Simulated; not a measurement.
# NiZr7O16, PBE +U: a self-consistent calculation at fixed positions

Program: an electronic-structure code (development build), plane waves with its own PAW datasets. The cell is a crystal's, with a point defect. It was generated, and needn't be a real material.

## Input

Lengths are in Å, energies in eV and positions fractional. Keys for the starting density, mixing and convergence are left out.

```yaml
crystal:
  lattice:
    - [0.0, 5.10870531, 5.10870531]
    - [5.10870531, 0.0, 5.10870531]
    - [5.10870531, 5.10870531, 0.0]
  atoms:
    - { symbol: Ni, position: [0.0, 0.0, 0.0], spin: 2.0 }
    - { symbol: Zr, position: [0.0, 0.0, 0.5] }
    - { symbol: Zr, position: [0.0, 0.5, 0.0] }
    - { symbol: Zr, position: [0.0, 0.5, 0.5] }
    - { symbol: Zr, position: [0.5, 0.0, 0.0] }
    - { symbol: Zr, position: [0.5, 0.0, 0.5] }
    - { symbol: Zr, position: [0.5, 0.5, 0.0] }
    - { symbol: Zr, position: [0.5, 0.5, 0.5] }
    - { symbol: O, position: [0.125, 0.125, 0.125] }
    - { symbol: O, position: [0.125, 0.125, 0.625] }
    - { symbol: O, position: [0.125, 0.625, 0.125] }
    - { symbol: O, position: [0.125, 0.625, 0.625] }
    - { symbol: O, position: [0.625, 0.125, 0.125] }
    - { symbol: O, position: [0.625, 0.125, 0.625] }
    - { symbol: O, position: [0.625, 0.625, 0.125] }
    - { symbol: O, position: [0.625, 0.625, 0.625] }
    - { symbol: O, position: [0.375, 0.375, 0.375] }
    - { symbol: O, position: [0.375, 0.375, 0.875] }
    - { symbol: O, position: [0.375, 0.875, 0.375] }
    - { symbol: O, position: [0.375, 0.875, 0.875] }
    - { symbol: O, position: [0.875, 0.375, 0.375] }
    - { symbol: O, position: [0.875, 0.375, 0.875] }
    - { symbol: O, position: [0.875, 0.875, 0.375] }
    - { symbol: O, position: [0.875, 0.875, 0.875] }
kpoints:
  mp_grid: { grid: [3, 3, 3], shift: [0.0, 0.0, 0.0] }
magnetization:
  spin_polarized: true
scf:
  occupations: { method: gaussian, width: 0.0988 }
hamiltonian:
  pseudopotentials: { kind: paw }
  xc: pbe
  hubbard:
    projectors: all-electron-ortho-atomic
    sites: [{ species: Ni, l: d, u_eff: 5.16 }]
basis:
  ecutwfc: 420
total_charge: -2
```

## Result

- Free energy: -44210.4730 eV per cell, -1842.1030 eV per atom (its zero depends on the PAW datasets)
- Energy extrapolated to zero smearing: -44210.4730 eV per cell
- Valence electrons: 200
- k-points at the start of the run: 14 (the crystal's symmetry wasn't imposed)
- Spin: collinear
- Total spin moment of the cell: about 2.0 μB

Electrons near each atom are the smooth valence density's integral over a sphere (radii in Å: Ni 1.38, Zr 1.40, O 0.95). The spheres may overlap, only waves up to 11 Å⁻¹ are summed, and the values aren't ionic charges. The spin moments are the program's own, from other spheres that don't overlap.

| Atom | Electrons | Spin moment, μB |
|---|---|---|
| Ni 1 | 17.20 | 1.74 |
| Zr 2 | 10.22 | 0.00 |
| Zr 3 | 10.22 | 0.00 |
| Zr 4 | 10.22 | 0.00 |
| Zr 5 | 10.22 | 0.00 |
| Zr 6 | 10.22 | 0.00 |
| Zr 7 | 10.22 | 0.00 |
| Zr 8 | 10.21 | 0.00 |
| O 9 | 5.76 | 0.03 |
| O 10 | 5.76 | 0.03 |
| O 11 | 5.77 | 0.00 |
| O 12 | 5.82 | 0.00 |
| O 13 | 5.76 | 0.03 |
| O 14 | 5.82 | 0.00 |
| O 15 | 5.82 | 0.00 |
| O 16 | 5.82 | 0.00 |
| O 17 | 5.82 | 0.00 |
| O 18 | 5.82 | 0.00 |
| O 19 | 5.82 | 0.00 |
| O 20 | 5.76 | 0.03 |
| O 21 | 5.82 | 0.00 |
| O 22 | 5.77 | 0.00 |
| O 23 | 5.76 | 0.03 |
| O 24 | 5.76 | 0.03 |

Eigenvalues of the Hubbard occupation matrices (spin up; spin down):

- Ni 1 3d: 0.99 1.00 1.00 1.00 1.00; 0.12 0.12 0.99 1.00 1.00

Long-wave Fourier components of the smooth valence density, as its integral over the cell times exp(-iG·r), in electrons:

| h k l | d, Å | Re | Im |
|---|---|---|---|
| 0 1 0 | 5.899 | 6.97 | 0.00 |
| 1 0 0 | 5.899 | 6.99 | 0.00 |
| 1 1 1 | 5.899 | 6.99 | 0.00 |
| 0 0 1 | 5.899 | 6.99 | 0.00 |
| 0 1 1 | 5.109 | 7.04 | 0.00 |
| 1 0 1 | 5.109 | 7.04 | 0.00 |
| 1 1 0 | 5.109 | 7.04 | 0.00 |
| 1 -1 0 | 3.612 | 7.45 | 0.00 |
| 0 1 -1 | 3.612 | 7.45 | 0.00 |
| 1 0 -1 | 3.612 | 7.49 | 0.00 |
| 1 2 1 | 3.612 | 7.45 | 0.00 |
| 2 1 1 | 3.612 | 7.49 | 0.00 |
| 1 1 2 | 3.612 | 7.49 | 0.00 |
| 0 2 1 | 3.081 | 7.51 | 0.00 |

This state isn't known to be the ground state.
